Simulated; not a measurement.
# O6Tl6F2C2, r2SCAN: a self-consistent calculation at fixed positions

Program: an electronic-structure code (development build), plane waves with its own PAW datasets. The cell is strained, with displaced atoms. It was generated, and needn't be a real material.

## Input

Lengths are in Å, energies in eV and positions fractional. Keys for the starting density, mixing and convergence are left out.

```yaml
crystal:
  lattice:
    - [3.683416, 6.469382, -0.084282]
    - [-3.679864, 6.526419, -0.251845]
    - [0.135411, -0.160095, 5.902755]
  atoms:
    - { symbol: O, position: [0.668935, 0.513772, 0.230572] }
    - { symbol: O, position: [0.321199, 0.500745, 0.748863] }
    - { symbol: O, position: [0.810515, 0.172248, 0.238805] }
    - { symbol: O, position: [0.199889, 0.829153, 0.7438] }
    - { symbol: O, position: [0.014307, 0.316164, 0.264355] }
    - { symbol: O, position: [0.983139, 0.692513, 0.724627] }
    - { symbol: Tl, position: [0.252095, 0.90967, 0.254398] }
    - { symbol: Tl, position: [0.74789, 0.085083, 0.74129] }
    - { symbol: Tl, position: [0.832022, 0.748749, 0.22852] }
    - { symbol: Tl, position: [0.156245, 0.253186, 0.727049] }
    - { symbol: F, position: [0.497442, 0.993197, 0.98599] }
    - { symbol: F, position: [0.510655, 0.980952, 0.491252] }
    - { symbol: C, position: [0.847475, 0.326005, 0.240852] }
    - { symbol: C, position: [0.176716, 0.668241, 0.737468] }
    - { symbol: Tl, position: [0.426588, 0.32752, 0.245257] }
    - { symbol: Tl, position: [0.601414, 0.645762, 0.724416] }
kpoints:
  mp_grid: { grid: [3, 3, 3], shift: [0.5, 0.0, 0.0] }
magnetization:
  spin_polarized: false
scf:
  occupations: { method: fermi_dirac, width: 0.077 }
  lower_state_search: "off"
hamiltonian:
  pseudopotentials: { kind: paw }
  xc: r2scan
basis:
  ecutwfc: 500
```

## Result

- Free energy: -74285.6604 eV per cell, -4642.8538 eV per atom (its zero depends on the PAW datasets)
- Energy extrapolated to zero smearing: -74285.6604 eV per cell
- Valence electrons: 136
- k-points at the start of the run: 14
- Spin: not polarised

Electrons near each atom are the smooth valence density's integral over a sphere (radii in Å: O 0.95, Tl 1.40, F 0.96, C 1.06). The spheres may overlap, only waves up to 11 Å⁻¹ are summed, and the values aren't ionic charges.

| Atom | Electrons |
|---|---|
| O 1 | 5.86 |
| O 2 | 6.16 |
| O 3 | 5.91 |
| O 4 | 5.93 |
| O 5 | 6.06 |
| O 6 | 5.85 |
| Tl 7 | 11.15 |
| Tl 8 | 11.15 |
| Tl 9 | 11.16 |
| Tl 10 | 11.14 |
| F 11 | 6.68 |
| F 12 | 6.69 |
| C 13 | 5.95 |
| C 14 | 6.22 |
| Tl 15 | 11.16 |
| Tl 16 | 11.15 |

Long-wave Fourier components of the smooth valence density, as its integral over the cell times exp(-iG·r), in electrons:

| h k l | d, Å | Re | Im |
|---|---|---|---|
| 1 1 0 | 6.491 | -6.34 | -1.71 |
| 0 1 0 | 6.417 | 6.47 | 1.05 |
| 1 0 0 | 6.386 | -7.46 | 2.01 |
| 0 0 1 | 5.892 | -3.01 | 0.08 |
| 0 1 -1 | 4.489 | 10.9 | 0.50 |
| 1 1 -1 | 4.482 | 10.6 | 1.33 |
| 1 0 1 | 4.360 | 9.69 | 2.68 |
| 1 0 -1 | 4.301 | -11.2 | 0.96 |
| 1 1 1 | 4.253 | -9.34 | 1.94 |
| 0 1 1 | 4.205 | -10.5 | -1.12 |
| 1 2 0 | 3.739 | -0.75 | 0.18 |
| 2 1 0 | 3.721 | -1.45 | -2.18 |
| 1 -1 0 | 3.679 | -1.40 | 0.22 |
| 1 2 -1 | 3.260 | 19.3 | -0.01 |

This state isn't known to be the ground state.
